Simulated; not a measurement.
# Cl6Se2Pt, a composed functional: a self-consistent calculation at fixed positions

Program: an electronic-structure code (development build), plane waves with its own PAW datasets. The cell is a known structure type with other elements put in, then strained and with its atoms displaced. It was generated, and needn't be a real material.

## Input

Lengths are in Å, energies in eV and positions fractional. Keys for the starting density, mixing and convergence are left out.

```yaml
crystal:
  lattice:
    - [4.471373, 0.001747, 0.043683]
    - [-0.539038, 6.953081, -0.070418]
    - [-1.116341, -2.217284, 8.065374]
  atoms:
    - { symbol: Cl, position: [0.414086, 0.010406, 0.302738] }
    - { symbol: Cl, position: [0.596407, 0.992508, 0.719272] }
    - { symbol: Cl, position: [0.247675, 0.301709, 0.050093] }
    - { symbol: Cl, position: [0.765998, 0.676727, 0.938751] }
    - { symbol: Se, position: [0.184607, 0.247888, 0.276982] }
    - { symbol: Se, position: [0.821471, 0.734594, 0.721324] }
    - { symbol: Pt, position: [0.507446, 0.506117, 0.507539] }
    - { symbol: Cl, position: [0.160392, 0.358701, 0.658486] }
    - { symbol: Cl, position: [0.815439, 0.637838, 0.33716] }
kpoints:
  mp_grid: { grid: [4, 3, 3], shift: [0.0, 0.0, 0.0] }
magnetization:
  spin_polarized: false
scf:
  occupations: { method: fermi_dirac }
  lower_state_search: "off"
hamiltonian:
  pseudopotentials: { kind: paw }
  xc: { exchange: slater, correlation: vwn5 }
basis:
  ecutwfc: 420
```

## Result

- Free energy: -29280.3571 eV per cell, -3253.3730 eV per atom (its zero depends on the PAW datasets)
- Energy extrapolated to zero smearing: -29280.3569 eV per cell
- Valence electrons: 92
- k-points at the start of the run: 19
- Spin: not polarised

Electrons near each atom are the smooth valence density's integral over a sphere (radii in Å: Cl 1.28, Se 1.40, Pt 1.40). The spheres may overlap, only waves up to 11 Å⁻¹ are summed, and the values aren't ionic charges.

| Atom | Electrons |
|---|---|
| Cl 1 | 6.25 |
| Cl 2 | 6.20 |
| Cl 3 | 6.22 |
| Cl 4 | 6.30 |
| Se 5 | 15.35 |
| Se 6 | 15.51 |
| Pt 7 | 17.04 |
| Cl 8 | 6.11 |
| Cl 9 | 6.13 |

Long-wave Fourier components of the smooth valence density, as its integral over the cell times exp(-iG·r), in electrons:

| h k l | d, Å | Re | Im |
|---|---|---|---|
| 0 0 1 | 8.055 | -20.0 | 1.32 |
| 0 1 0 | 6.688 | -17.6 | 0.04 |
| 0 1 -1 | 6.019 | 37.1 | 1.33 |
| 0 1 1 | 4.568 | -11.1 | -2.97 |
| 1 0 0 | 4.409 | -6.32 | 1.07 |
| 1 0 -1 | 4.135 | 35.4 | -1.14 |
| 0 0 2 | 4.027 | -15.0 | -0.04 |
| 0 1 -2 | 3.963 | -17.0 | -2.32 |
| 1 -1 0 | 3.890 | 39.0 | -2.20 |
| 1 0 1 | 3.646 | -11.3 | -0.22 |
| 1 1 -1 | 3.571 | 3.53 | 1.57 |
| 1 -1 1 | 3.542 | -8.46 | -0.77 |
| 1 1 0 | 3.502 | -32.2 | -2.44 |
| 1 -1 -1 | 3.465 | -9.34 | 0.40 |

This state isn't known to be the ground state.
